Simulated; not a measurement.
# Cu, r2SCAN: a self-consistent calculation at fixed positions

Program: an electronic-structure code (development build), plane waves with its own PAW datasets. The system is an isolated atom, molecule or cluster in a periodic box.

## Input

Lengths are in Å, energies in eV and positions fractional. Keys for the starting density, mixing and convergence are left out.

```yaml
crystal:
  lattice:
    - [10.186032, 0.0, 0.0]
    - [0.0, 10.186032, 0.0]
    - [0.0, 0.0, 10.186032]
  atoms:
    - { symbol: Cu, position: [0.5, 0.5, 0.5], spin: 1.0 }
kpoints:
  mp_grid: { grid: [1, 1, 1], shift: [0.0, 0.0, 0.0] }
magnetization:
  spin_polarized: true
scf:
  occupations: { method: fermi_dirac }
hamiltonian:
  pseudopotentials: { kind: paw }
  xc: r2scan
basis:
  ecutwfc: 500
```

## Result

- Free energy: -6627.3454 eV per cell, -6627.3454 eV per atom (its zero depends on the PAW datasets)
- Energy extrapolated to zero smearing: -6627.3436 eV per cell
- Valence electrons: 19
- k-points at the start of the run: 1
- Spin: collinear
- Total spin moment of the cell: about -1.0 μB

Electrons near each atom are the smooth valence density's integral over a sphere (radii in Å: Cu 1.40). The spheres may overlap, only waves up to 11 Å⁻¹ are summed, and the values aren't ionic charges. The spin moments are the program's own, from other spheres that don't overlap.

| Atom | Electrons | Spin moment, μB |
|---|---|---|
| Cu 1 | 17.93 | -1.00 |

Long-wave Fourier components of the smooth valence density, as its integral over the cell times exp(-iG·r), in electrons:

| h k l | d, Å | Re | Im |
|---|---|---|---|
| 0 0 1 | 10.186 | -18.5 | 0.00 |
| 0 1 0 | 10.186 | -18.5 | 0.00 |
| 1 0 0 | 10.186 | -18.5 | 0.00 |
| 0 1 1 | 7.203 | 18.0 | 0.00 |
| 0 1 -1 | 7.203 | 18.0 | 0.00 |
| 1 0 1 | 7.203 | 18.0 | 0.00 |
| 1 0 -1 | 7.203 | 18.0 | 0.00 |
| 1 1 0 | 7.203 | 18.0 | 0.00 |
| 1 -1 0 | 7.203 | 18.0 | 0.00 |
| 1 1 1 | 5.881 | -17.5 | 0.00 |
| 1 1 -1 | 5.881 | -17.5 | 0.00 |
| 1 -1 1 | 5.881 | -17.5 | 0.00 |
| 1 -1 -1 | 5.881 | -17.5 | 0.00 |
| 0 0 2 | 5.093 | 17.1 | 0.00 |

This state isn't known to be the ground state.
